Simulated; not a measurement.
# Eu2Cl4, PBE +U: a self-consistent calculation at fixed positions

Program: an electronic-structure code (development build), plane waves with its own PAW datasets. The cell is a known structure type with other elements put in, at an estimated volume. It was generated, and needn't be a real material.

## Input

Lengths are in Å, energies in eV and positions fractional. Keys for the starting density, mixing and convergence are left out.

```yaml
crystal:
  lattice:
    - [3.48402012, 3.48402012, 0.0]
    - [-3.48402012, 3.48402012, 0.0]
    - [0.0, 0.0, 6.96804023]
  atoms:
    - { symbol: Eu, position: [0.0, 0.0, 0.0], spin: 7.0 }
    - { symbol: Eu, position: [0.5, 0.5, 0.5], spin: 7.0 }
    - { symbol: Cl, position: [0.5, 0.0, 0.25] }
    - { symbol: Cl, position: [0.0, 0.5, 0.75] }
    - { symbol: Cl, position: [0.5, 0.0, 0.75] }
    - { symbol: Cl, position: [0.0, 0.5, 0.25] }
kpoints:
  mp_grid: { grid: [4, 4, 3], shift: [0.0, 0.0, 0.0] }
magnetization:
  spin_polarized: true
scf:
  occupations: { method: gaussian, width: 0.0216 }
hamiltonian:
  pseudopotentials: { kind: paw }
  xc: pbe
  hubbard:
    projectors: all-electron-ortho-atomic
    sites: [{ species: Eu, l: f, u_eff: 6.42 }]
basis:
  ecutwfc: 420
```

## Result

- Free energy: -21865.0562 eV per cell, -3644.1760 eV per atom (its zero depends on the PAW datasets)
- Energy extrapolated to zero smearing: -21865.0562 eV per cell
- Valence electrons: 62
- k-points at the start of the run: 12
- Spin: collinear
- Total spin moment of the cell: about 14.0 μB

Electrons near each atom are the smooth valence density's integral over a sphere (radii in Å: Eu 1.40, Cl 1.28). The spheres may overlap, only waves up to 11 Å⁻¹ are summed, and the values aren't ionic charges. The spin moments are the program's own, from other spheres that don't overlap.

| Atom | Electrons | Spin moment, μB |
|---|---|---|
| Eu 1 | 14.78 | 6.91 |
| Eu 2 | 14.78 | 6.91 |
| Cl 3 | 6.26 | -0.02 |
| Cl 4 | 6.26 | -0.02 |
| Cl 5 | 6.26 | -0.02 |
| Cl 6 | 6.26 | -0.02 |

Long-wave Fourier components of the smooth valence density, as the integral over the cell of the density times exp(-iG·r), in electrons:

| h k l | d, Å | Re | Im |
|---|---|---|---|
| 0 1 1 | 4.023 | 24.0 | 0.00 |
| 0 1 -1 | 4.023 | 24.0 | 0.00 |
| 1 0 1 | 4.023 | 24.0 | 0.00 |
| 1 0 -1 | 4.023 | 24.0 | 0.00 |
| 1 1 0 | 3.484 | 4.87 | 0.00 |
| 1 -1 0 | 3.484 | 4.87 | 0.00 |
| 0 0 2 | 3.484 | 4.87 | 0.00 |
| 0 2 0 | 2.464 | 26.2 | 0.00 |
| 2 0 0 | 2.464 | 26.2 | 0.00 |
| 1 1 2 | 2.464 | 26.2 | 0.00 |
| 1 1 -2 | 2.464 | 26.2 | 0.00 |
| 1 -1 2 | 2.464 | 26.2 | 0.00 |
| 1 -1 -2 | 2.464 | 26.2 | 0.00 |
| 1 2 1 | 2.101 | 13.2 | 0.00 |

This state isn't known to be the ground state.
